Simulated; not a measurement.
# Rb4Si2As4, revPBE: a self-consistent calculation at fixed positions

Program: an electronic-structure code (development build), plane waves with its own PAW datasets. The cell is disordered. It was generated, and needn't be a real material.

## Input

Lengths are in Å, energies in eV and positions fractional. Keys for the starting density, mixing and convergence are left out.

```yaml
crystal:
  lattice:
    - [7.233829, -1.782646, 0.945296]
    - [-0.510908, 6.392175, 0.31613]
    - [-0.539627, -0.73885, 7.66905]
  atoms:
    - { symbol: Rb, position: [0.453949, 0.285682, 0.779561] }
    - { symbol: Rb, position: [0.96388, 0.720745, 0.804035] }
    - { symbol: Rb, position: [0.586461, 0.821243, 0.52024] }
    - { symbol: Rb, position: [0.421264, 0.78752, 0.05886] }
    - { symbol: Si, position: [0.832459, 0.219483, 0.180976] }
    - { symbol: Si, position: [0.064506, 0.298331, 0.622476] }
    - { symbol: As, position: [0.134316, 0.095649, 0.106127] }
    - { symbol: As, position: [0.14852, 0.982906, 0.434791] }
    - { symbol: As, position: [0.921865, 0.647928, 0.249115] }
    - { symbol: As, position: [0.547472, 0.383126, 0.228165] }
kpoints:
  mp_grid: { grid: [3, 3, 3], shift: [0.5, 0.5, 0.0] }
magnetization:
  spin_polarized: false
scf:
  occupations: { method: cold, width: 0.0583 }
  lower_state_search: "off"
hamiltonian:
  pseudopotentials: { kind: paw }
  xc: revpbe
basis:
  ecutwfc: 420
```

## Result

- Free energy: -33803.3759 eV per cell, -3380.3376 eV per atom (its zero depends on the PAW datasets)
- Energy extrapolated to zero smearing: -33803.3756 eV per cell
- Valence electrons: 104
- k-points at the start of the run: 14
- Spin: not polarised

Electrons near each atom are the smooth valence density's integral over a sphere (radii in Å: Rb 1.40, Si 1.40, As 1.40). The spheres may overlap, only waves up to 11 Å⁻¹ are summed, and the values aren't ionic charges.

| Atom | Electrons |
|---|---|
| Rb 1 | 7.49 |
| Rb 2 | 7.49 |
| Rb 3 | 7.46 |
| Rb 4 | 7.47 |
| Si 5 | 2.88 |
| Si 6 | 2.82 |
| As 7 | 13.83 |
| As 8 | 13.84 |
| As 9 | 13.80 |
| As 10 | 13.80 |

Long-wave Fourier components of the smooth valence density, as its integral over the cell times exp(-iG·r), in electrons:

| h k l | d, Å | Re | Im |
|---|---|---|---|
| 0 0 1 | 7.697 | 2.65 | -29.9 |
| 1 0 0 | 7.130 | 8.23 | -9.56 |
| 0 1 0 | 6.110 | 7.91 | 2.96 |
| 1 -1 0 | 5.550 | 22.2 | -35.2 |
| 1 0 1 | 5.427 | -0.44 | -7.47 |
| 1 0 -1 | 5.054 | -3.42 | 3.53 |
| 0 1 -1 | 4.826 | -5.05 | -8.17 |
| 0 1 1 | 4.746 | -6.60 | -4.34 |
| 1 -1 1 | 4.661 | -17.4 | -7.98 |
| 1 -1 -1 | 4.357 | 17.3 | 8.04 |
| 1 1 0 | 4.067 | 4.28 | -10.0 |
| 0 0 2 | 3.849 | -12.8 | -8.98 |
| 1 1 1 | 3.640 | -9.56 | -8.29 |
| 2 -1 0 | 3.592 | 0.49 | -26.0 |

This state isn't known to be the ground state.
